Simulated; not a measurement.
# Pb2Ge4O8, PBE: a self-consistent calculation at fixed positions

Program: an electronic-structure code (development build), plane waves with its own PAW datasets. The cell is a known structure type with other elements put in, at an estimated volume. It was generated, and needn't be a real material.

## Input

Lengths are in Å, energies in eV and positions fractional. Keys for the starting density, mixing and convergence are left out.

```yaml
crystal:
  lattice:
    - [5.592492, 0.0, 0.0]
    - [0.0, 9.364931, 0.0]
    - [0.0, 0.0, 3.236396]
  atoms:
    - { symbol: Pb, position: [0.0, 0.0, 0.0] }
    - { symbol: Pb, position: [0.5, 0.5, 0.0] }
    - { symbol: Ge, position: [0.073, 0.3175, 0.5] }
    - { symbol: Ge, position: [0.927, 0.6825, 0.5] }
    - { symbol: Ge, position: [0.573, 0.1825, 0.5] }
    - { symbol: Ge, position: [0.427, 0.8175, 0.5] }
    - { symbol: O, position: [0.2379, 0.0492, 0.5] }
    - { symbol: O, position: [0.7621, 0.9508, 0.5] }
    - { symbol: O, position: [0.7379, 0.4508, 0.5] }
    - { symbol: O, position: [0.2621, 0.5492, 0.5] }
    - { symbol: O, position: [0.3611, 0.3009, 0.0] }
    - { symbol: O, position: [0.6389, 0.6991, 0.0] }
    - { symbol: O, position: [0.8611, 0.1991, 0.0] }
    - { symbol: O, position: [0.1389, 0.8009, 0.0] }
kpoints:
  mp_grid: { grid: [3, 2, 6], shift: [0.0, 0.5, 0.5] }
magnetization:
  spin_polarized: false
scf:
  occupations: { method: fermi_dirac }
  lower_state_search: "off"
hamiltonian:
  pseudopotentials: { kind: paw }
  xc: pbe
basis:
  ecutwfc: 420
```

## Result

- Free energy: -45520.1030 eV per cell, -3251.4359 eV per atom (its zero depends on the PAW datasets)
- Energy extrapolated to zero smearing: -45520.1002 eV per cell
- Valence electrons: 132
- k-points at the start of the run: 6
- Spin: not polarised

Electrons near each atom are the smooth valence density's integral over a sphere (radii in Å: Pb 1.40, Ge 1.40, O 0.95). The spheres may overlap, only waves up to 11 Å⁻¹ are summed, and the values aren't ionic charges.

| Atom | Electrons |
|---|---|
| Pb 1 | 12.52 |
| Pb 2 | 12.52 |
| Ge 3 | 12.67 |
| Ge 4 | 12.67 |
| Ge 5 | 12.67 |
| Ge 6 | 12.67 |
| O 7 | 5.68 |
| O 8 | 5.68 |
| O 9 | 5.68 |
| O 10 | 5.68 |
| O 11 | 5.69 |
| O 12 | 5.69 |
| O 13 | 5.69 |
| O 14 | 5.69 |

Long-wave Fourier components of the smooth valence density, as its integral over the cell times exp(-iG·r), in electrons:

| h k l | d, Å | Re | Im |
|---|---|---|---|
| 1 1 0 | 4.801 | 9.67 | 0.00 |
| 1 -1 0 | 4.801 | 9.67 | 0.00 |
| 0 2 0 | 4.683 | -9.74 | 0.00 |
| 1 2 0 | 3.590 | 11.5 | 0.00 |
| 1 -2 0 | 3.590 | -11.5 | 0.00 |
| 0 0 1 | 3.236 | -24.1 | 0.00 |
| 2 0 0 | 2.796 | 16.2 | 0.00 |
| 1 3 0 | 2.726 | 36.5 | 0.00 |
| 1 -3 0 | 2.726 | 36.5 | 0.00 |
| 1 1 1 | 2.684 | 28.7 | 0.00 |
| 1 1 -1 | 2.684 | 28.7 | 0.00 |
| 1 -1 1 | 2.684 | 28.7 | 0.00 |
| 1 -1 -1 | 2.684 | 28.7 | 0.00 |
| 2 1 0 | 2.679 | -11.4 | 0.00 |

This state isn't known to be the ground state.
